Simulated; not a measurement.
# Hg2P2O8Li2, PBE: a self-consistent calculation at fixed positions

Program: an electronic-structure code (development build), plane waves with its own PAW datasets. The cell is strained, with displaced atoms. It was generated, and needn't be a real material.

## Input

Lengths are in Å, energies in eV and positions fractional. Keys for the starting density, mixing and convergence are left out.

```yaml
crystal:
  lattice:
    - [4.553809, 0.005823, 0.043089]
    - [0.005823, 4.572227, -0.023487]
    - [0.075505, -0.041156, 8.194669]
  atoms:
    - { symbol: Hg, position: [0.486158, 0.020263, 0.171564] }
    - { symbol: Hg, position: [0.016918, 0.490615, 0.841653] }
    - { symbol: P, position: [0.027867, 0.478949, 0.256937] }
    - { symbol: P, position: [0.508247, 0.981961, 0.749004] }
    - { symbol: O, position: [0.164971, 0.301675, 0.13184] }
    - { symbol: O, position: [0.303387, 0.81381, 0.876236] }
    - { symbol: O, position: [0.804875, 0.672443, 0.124842] }
    - { symbol: O, position: [0.674493, 0.176853, 0.84258] }
    - { symbol: O, position: [0.219095, 0.7215, 0.370953] }
    - { symbol: O, position: [0.692264, 0.796563, 0.62446] }
    - { symbol: O, position: [0.774969, 0.302948, 0.378445] }
    - { symbol: O, position: [0.298228, 0.185221, 0.630205] }
    - { symbol: Li, position: [0.483925, 0.489257, 0.500547] }
    - { symbol: Li, position: [0.98738, 0.979672, 0.508928] }
kpoints:
  mp_grid: { grid: [4, 4, 3], shift: [0.5, 0.0, 0.0] }
magnetization:
  spin_polarized: false
scf:
  occupations: { method: fermi_dirac }
  lower_state_search: "off"
hamiltonian:
  pseudopotentials: { kind: paw }
  xc: pbe
basis:
  ecutwfc: 420
```

## Result

- Free energy: -34088.9704 eV per cell, -2434.9265 eV per atom (its zero depends on the PAW datasets)
- Energy extrapolated to zero smearing: -34088.9704 eV per cell
- Valence electrons: 104
- k-points at the start of the run: 24
- Spin: not polarised

Electrons near each atom are the smooth valence density's integral over a sphere (radii in Å: Hg 1.40, P 1.39, O 0.95, Li 1.40). The spheres may overlap, only waves up to 11 Å⁻¹ are summed, and the values aren't ionic charges.

| Atom | Electrons |
|---|---|
| Hg 1 | 18.60 |
| Hg 2 | 18.58 |
| P 3 | 8.11 |
| P 4 | 9.71 |
| O 5 | 6.03 |
| O 6 | 5.85 |
| O 7 | 5.67 |
| O 8 | 6.05 |
| O 9 | 5.72 |
| O 10 | 5.88 |
| O 11 | 5.71 |
| O 12 | 5.78 |
| Li 13 | 3.86 |
| Li 14 | 3.75 |

Long-wave Fourier components of the smooth valence density, as its integral over the cell times exp(-iG·r), in electrons:

| h k l | d, Å | Re | Im |
|---|---|---|---|
| 0 0 1 | 8.193 | 12.2 | 0.09 |
| 0 1 0 | 4.572 | 1.16 | -2.64 |
| 1 0 0 | 4.553 | -1.44 | -3.27 |
| 0 0 2 | 4.097 | -18.0 | 0.64 |
| 1 0 1 | 4.012 | 2.04 | 8.72 |
| 0 1 -1 | 4.010 | -0.69 | 9.09 |
| 0 1 1 | 3.975 | -2.77 | -10.9 |
| 1 0 -1 | 3.949 | 3.05 | -13.0 |
| 1 1 0 | 3.231 | -29.8 | -0.45 |
| 1 -1 0 | 3.222 | -30.4 | -1.30 |
| 1 0 2 | 3.074 | 3.73 | 20.1 |
| 0 1 -2 | 3.067 | -1.32 | 23.9 |
| 0 1 2 | 3.036 | -3.92 | -17.1 |
| 1 -1 1 | 3.019 | -20.2 | 0.98 |

This state isn't known to be the ground state.
